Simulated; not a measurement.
# CrSe, HSE06: a self-consistent calculation at fixed positions

Program: an electronic-structure code (development build), plane waves with its own PAW datasets. The cell is a known structure type with other elements put in, at an estimated volume. It was generated, and needn't be a real material.

## Input

Lengths are in Å, energies in eV and positions fractional. Keys for the starting density, mixing and convergence are left out.

```yaml
crystal:
  lattice:
    - [0.0, 2.671724, 2.671724]
    - [2.671724, 0.0, 2.671724]
    - [2.671724, 2.671724, 0.0]
  atoms:
    - { symbol: Cr, position: [0.0, 0.0, 0.0] }
    - { symbol: Se, position: [0.5, 0.5, 0.5] }
kpoints:
  mp_grid: { grid: [4, 4, 4], shift: [0, 0, 0] }
magnetization:
  spin_polarized: false
scf:
  occupations: { method: fermi_dirac }
hamiltonian:
  pseudopotentials: { kind: paw }
  xc: hse06
basis:
  ecutwfc: 420
```

## Result

The hybrid ran on the mesh above. Its free energy and density were then corrected to a 6×6×6 mesh, by adding the change that a PBE run showed between the two meshes.

- Free energy: -8844.6994 eV per cell, -4422.3497 eV per atom (its zero depends on the PAW datasets)
- Valence electrons: 30
- k-points at the start of the run: 8
- Spin: not polarised

Electrons near each atom are the smooth valence density's integral over a sphere (radii in Å: Cr 1.40, Se 1.40). The spheres may overlap, only waves up to 11 Å⁻¹ are summed, and the values aren't ionic charges.

| Atom | Electrons |
|---|---|
| Cr 1 | 12.97 |
| Se 2 | 15.14 |

Long-wave Fourier components of the smooth valence density, as the integral over the cell of the density times exp(-iG·r), in electrons:

| h k l | d, Å | Re | Im |
|---|---|---|---|
| 0 1 0 | 3.085 | -1.58 | 0.00 |
| 1 0 0 | 3.085 | -1.58 | 0.00 |
| 1 1 1 | 3.085 | -1.58 | 0.00 |
| 0 0 1 | 3.085 | -1.58 | 0.00 |
| 0 1 1 | 2.672 | 18.6 | 0.00 |
| 1 0 1 | 2.672 | 18.6 | 0.00 |
| 1 1 0 | 2.672 | 18.6 | 0.00 |
| 1 2 1 | 1.889 | 13.6 | 0.00 |
| 1 -1 0 | 1.889 | 13.6 | 0.00 |
| 2 1 1 | 1.889 | 13.6 | 0.00 |
| 0 1 -1 | 1.889 | 13.6 | 0.00 |
| 1 0 -1 | 1.889 | 13.6 | 0.00 |
| 1 1 2 | 1.889 | 13.6 | 0.00 |
| 0 2 1 | 1.611 | -1.05 | 0.00 |

This state isn't known to be the ground state. Spin polarisation was switched off, and a magnetic state may lie much lower.
